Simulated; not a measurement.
# SrAs2Cu4, PBE: a self-consistent calculation at fixed positions

Program: an electronic-structure code (development build), plane waves with its own PAW datasets. The cell is strained, with displaced atoms. It was generated, and needn't be a real material.

## Input

Lengths are in Å, energies in eV and positions fractional. Keys for the starting density, mixing and convergence are left out.

```yaml
crystal:
  lattice:
    - [2.126233, 3.688536, -0.006237]
    - [-2.086819, 3.665781, 0.005144]
    - [-0.034305, -2.452613, 7.676354]
  atoms:
    - { symbol: Sr, position: [0.021145, 0.991901, 0.987198] }
    - { symbol: As, position: [0.225249, 0.258104, 0.749904] }
    - { symbol: As, position: [0.7627, 0.731631, 0.252904] }
    - { symbol: Cu, position: [0.097642, 0.16007, 0.437841] }
    - { symbol: Cu, position: [0.854099, 0.841491, 0.572343] }
    - { symbol: Cu, position: [0.434145, 0.417238, 0.308239] }
    - { symbol: Cu, position: [0.543804, 0.572864, 0.699561] }
kpoints:
  mp_grid: { grid: [5, 5, 3], shift: [0.5, 0.5, 0.0] }
magnetization:
  spin_polarized: false
scf:
  occupations: { method: fermi_dirac }
  lower_state_search: "off"
hamiltonian:
  pseudopotentials: { kind: paw }
  xc: pbe
basis:
  ecutwfc: 420
```

## Result

- Free energy: -39759.4248 eV per cell, -5679.9178 eV per atom (its zero depends on the PAW datasets)
- Energy extrapolated to zero smearing: -39759.4079 eV per cell
- Valence electrons: 116
- k-points at the start of the run: 38
- Spin: not polarised

Electrons near each atom are the smooth valence density's integral over a sphere (radii in Å: Sr 1.40, As 1.40, Cu 1.40). The spheres may overlap, only waves up to 11 Å⁻¹ are summed, and the values aren't ionic charges.

| Atom | Electrons |
|---|---|
| Sr 1 | 8.12 |
| As 2 | 14.35 |
| As 3 | 14.29 |
| Cu 4 | 18.64 |
| Cu 5 | 18.64 |
| Cu 6 | 18.63 |
| Cu 7 | 18.68 |

Long-wave Fourier components of the smooth valence density, as its integral over the cell times exp(-iG·r), in electrons:

| h k l | d, Å | Re | Im |
|---|---|---|---|
| 0 0 1 | 7.676 | -36.9 | 2.04 |
| 0 0 2 | 3.838 | -20.9 | 1.24 |
| 1 1 -1 | 3.631 | -5.85 | -1.35 |
| 1 0 0 | 3.624 | 1.15 | 0.71 |
| 0 1 0 | 3.597 | -7.02 | -0.72 |
| 1 0 -1 | 3.504 | -8.46 | -2.49 |
| 1 1 0 | 3.502 | -1.78 | -0.79 |
| 0 1 -1 | 3.465 | 1.78 | 0.08 |
| 1 1 -2 | 3.099 | -1.39 | -4.93 |
| 1 0 1 | 3.089 | -2.55 | -2.98 |
| 0 1 1 | 3.082 | -3.86 | 1.99 |
| 1 0 -2 | 2.878 | 15.8 | 0.14 |
| 1 1 1 | 2.873 | 12.3 | 0.32 |
| 0 1 -2 | 2.849 | 9.52 | 0.06 |

This state isn't known to be the ground state.
